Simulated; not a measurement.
# Cl2F2Br2, r2SCAN: a self-consistent calculation at fixed positions

Program: an electronic-structure code (development build), plane waves with its own PAW datasets. The cell is a known structure type with other elements put in, then strained and with its atoms displaced. It was generated, and needn't be a real material.

## Input

Lengths are in Å, energies in eV and positions fractional. Keys for the starting density, mixing and convergence are left out.

```yaml
crystal:
  lattice:
    - [4.063328, 0.000422, 0.000514]
    - [0.000422, 4.061751, -0.000572]
    - [0.000867, -0.000965, 6.851288]
  atoms:
    - { symbol: Cl, position: [0.249571, 0.243862, 0.194636] }
    - { symbol: Cl, position: [0.746773, 0.734003, 0.807861] }
    - { symbol: F, position: [0.762276, 0.238333, 0.006696] }
    - { symbol: F, position: [0.247475, 0.749782, 0.003083] }
    - { symbol: Br, position: [0.24409, 0.246729, 0.6431] }
    - { symbol: Br, position: [0.754599, 0.748679, 0.355876] }
kpoints:
  mp_grid: { grid: [5, 5, 3], shift: [0.0, 0.0, 0.0] }
magnetization:
  spin_polarized: false
scf:
  occupations: { method: fermi_dirac }
  lower_state_search: "off"
hamiltonian:
  pseudopotentials: { kind: paw }
  xc: r2scan
basis:
  ecutwfc: 500
```

## Result

- Free energy: -9362.9379 eV per cell, -1560.4896 eV per atom (its zero depends on the PAW datasets)
- Energy extrapolated to zero smearing: -9362.7815 eV per cell
- Valence electrons: 42
- k-points at the start of the run: 38
- Spin: not polarised

Electrons near each atom are the smooth valence density's integral over a sphere (radii in Å: Cl 1.28, F 0.96, Br 1.40). The spheres may overlap, only waves up to 11 Å⁻¹ are summed, and the values aren't ionic charges.

| Atom | Electrons |
|---|---|
| Cl 1 | 5.78 |
| Cl 2 | 5.79 |
| F 3 | 6.52 |
| F 4 | 6.52 |
| Br 5 | 5.73 |
| Br 6 | 5.73 |

Long-wave Fourier components of the smooth valence density, as its integral over the cell times exp(-iG·r), in electrons:

| h k l | d, Å | Re | Im |
|---|---|---|---|
| 0 0 1 | 6.851 | 10.4 | -0.46 |
| 1 0 0 | 4.063 | 0.76 | 0.00 |
| 0 1 0 | 4.062 | 0.20 | 0.01 |
| 1 0 1 | 3.495 | -1.56 | -0.02 |
| 1 0 -1 | 3.494 | 2.28 | 0.14 |
| 0 1 -1 | 3.494 | 2.45 | 0.55 |
| 0 1 1 | 3.494 | -1.85 | -0.36 |
| 0 0 2 | 3.426 | 3.96 | -0.62 |
| 1 1 0 | 2.873 | -0.70 | -0.53 |
| 1 -1 0 | 2.872 | 0.78 | 0.30 |
| 1 1 -1 | 2.650 | 10.5 | 0.23 |
| 1 1 1 | 2.649 | 11.2 | -0.30 |
| 1 -1 1 | 2.649 | -10.7 | 0.87 |
| 1 -1 -1 | 2.649 | -10.8 | 0.30 |

This state isn't known to be the ground state.
